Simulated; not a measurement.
# BAs, PBE: a self-consistent calculation at fixed positions

Program: an electronic-structure code (development build), plane waves with its own PAW datasets. The cell is a known structure type with other elements put in, then strained and with its atoms displaced. It was generated, and needn't be a real material.

## Input

Lengths are in Å, energies in eV and positions fractional. Keys for the starting density, mixing and convergence are left out.

```yaml
crystal:
  lattice:
    - [0.055116, 2.419756, 2.467335]
    - [2.459171, 0.025969, 2.496483]
    - [2.465972, 2.455704, 0.019168]
  atoms:
    - { symbol: B, position: [0.001328, 0.978915, 0.998054] }
    - { symbol: As, position: [0.544773, 0.472495, 0.511823] }
kpoints:
  mp_grid: { grid: [6, 6, 6], shift: [0.0, 0.0, 0.0] }
magnetization:
  spin_polarized: false
scf:
  occupations: { method: fermi_dirac }
  lower_state_search: "off"
hamiltonian:
  pseudopotentials: { kind: paw }
  xc: pbe
basis:
  ecutwfc: 420
```

## Result

- Free energy: -5010.0496 eV per cell, -2505.0248 eV per atom (its zero depends on the PAW datasets)
- Energy extrapolated to zero smearing: -5010.0265 eV per cell
- Valence electrons: 18
- k-points at the start of the run: 112
- Spin: not polarised

Electrons near each atom are the smooth valence density's integral over a sphere (radii in Å: B 1.15, As 1.40). The spheres may overlap, only waves up to 11 Å⁻¹ are summed, and the values aren't ionic charges.

| Atom | Electrons |
|---|---|
| B 1 | 2.42 |
| As 2 | 13.95 |

Long-wave Fourier components of the smooth valence density, as its integral over the cell times exp(-iG·r), in electrons:

| h k l | d, Å | Re | Im |
|---|---|---|---|
| 1 1 1 | 2.861 | -8.34 | 1.95 |
| 0 0 1 | 2.831 | -8.42 | 0.73 |
| 0 1 0 | 2.819 | -8.29 | -1.50 |
| 1 0 0 | 2.775 | -7.98 | 2.64 |
| 1 1 0 | 2.472 | 9.45 | -0.82 |
| 0 1 1 | 2.434 | 9.31 | 0.96 |
| 1 0 1 | 2.424 | 8.79 | -2.94 |
| 1 2 1 | 1.752 | 6.35 | 0.00 |
| 1 1 2 | 1.740 | 6.07 | -1.52 |
| 0 1 -1 | 1.735 | 6.07 | 1.50 |
| 2 1 1 | 1.727 | 5.61 | -2.68 |
| 1 0 -1 | 1.718 | 6.09 | -1.24 |
| 1 -1 0 | 1.696 | 5.49 | -2.62 |
| 2 2 1 | 1.496 | -4.85 | 1.49 |

This state isn't known to be the ground state.
